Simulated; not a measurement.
# In4Ir2S8, a composed functional: a self-consistent calculation at fixed positions

Program: an electronic-structure code (development build), plane waves with its own PAW datasets. The cell is a known structure type with other elements put in, then strained and with its atoms displaced. It was generated, and needn't be a real material.

## Input

Lengths are in Å, energies in eV and positions fractional. Keys for the starting density, mixing and convergence are left out.

```yaml
crystal:
  lattice:
    - [0.050196, 5.377711, 5.388233]
    - [5.454122, -0.038608, 5.477037]
    - [5.377789, 5.390182, 0.037725]
  atoms:
    - { symbol: In, position: [0.628195, 0.619833, 0.63686] }
    - { symbol: In, position: [0.134159, 0.624961, 0.633972] }
    - { symbol: In, position: [0.64117, 0.635046, 0.113831] }
    - { symbol: In, position: [0.624435, 0.132085, 0.611335] }
    - { symbol: Ir, position: [0.012856, 0.99857, 0.995202] }
    - { symbol: Ir, position: [0.256401, 0.260461, 0.232764] }
    - { symbol: S, position: [0.380489, 0.399125, 0.373954] }
    - { symbol: S, position: [0.411498, 0.869619, 0.836297] }
    - { symbol: S, position: [0.37952, 0.362885, 0.85601] }
    - { symbol: S, position: [0.873583, 0.401071, 0.875679] }
    - { symbol: S, position: [0.861782, 0.356601, 0.386948] }
    - { symbol: S, position: [0.851691, 0.878912, 0.85074] }
    - { symbol: S, position: [0.378711, 0.861349, 0.377324] }
    - { symbol: S, position: [0.862018, 0.879471, 0.403673] }
kpoints:
  mp_grid: { grid: [3, 3, 3], shift: [0.0, 0.5, 0.0] }
magnetization:
  spin_polarized: false
scf:
  occupations: { method: fermi_dirac }
  lower_state_search: "off"
hamiltonian:
  pseudopotentials: { kind: paw }
  xc:
    exchange: { pbe: { weight: 1.0, kappa: 0.739, mu: 0.217 } }
    correlation: pbe
basis:
  ecutwfc: 420
```

## Result

- Free energy: -53445.1828 eV per cell, -3817.5131 eV per atom (its zero depends on the PAW datasets)
- Energy extrapolated to zero smearing: -53445.0123 eV per cell
- Valence electrons: 134
- k-points at the start of the run: 14
- Spin: not polarised

Electrons near each atom are the smooth valence density's integral over a sphere (radii in Å: In 1.40, Ir 1.40, S 1.32). The spheres may overlap, only waves up to 11 Å⁻¹ are summed, and the values aren't ionic charges.

| Atom | Electrons |
|---|---|
| In 1 | 11.44 |
| In 2 | 11.49 |
| In 3 | 11.47 |
| In 4 | 11.60 |
| Ir 5 | 15.56 |
| Ir 6 | 15.71 |
| S 7 | 5.29 |
| S 8 | 5.38 |
| S 9 | 5.41 |
| S 10 | 5.32 |
| S 11 | 5.32 |
| S 12 | 5.36 |
| S 13 | 5.27 |
| S 14 | 5.31 |

Long-wave Fourier components of the smooth valence density, as its integral over the cell times exp(-iG·r), in electrons:

| h k l | d, Å | Re | Im |
|---|---|---|---|
| 0 1 0 | 6.317 | -2.48 | 1.71 |
| 1 1 1 | 6.257 | -5.13 | -4.34 |
| 0 0 1 | 6.199 | -1.15 | 4.81 |
| 1 0 0 | 6.180 | -3.16 | 2.39 |
| 1 1 0 | 5.412 | -1.10 | 0.70 |
| 1 0 1 | 5.403 | 0.48 | -1.83 |
| 0 1 1 | 5.390 | -3.42 | -0.05 |
| 1 2 1 | 3.865 | 24.1 | -0.90 |
| 0 1 -1 | 3.842 | 23.8 | 0.03 |
| 1 -1 0 | 3.825 | 24.0 | 0.39 |
| 1 1 2 | 3.807 | 24.1 | 2.22 |
| 2 1 1 | 3.806 | 24.1 | -1.88 |
| 1 0 -1 | 3.775 | 24.3 | -1.30 |
| 1 2 0 | 3.293 | 24.3 | 19.2 |

This state isn't known to be the ground state.
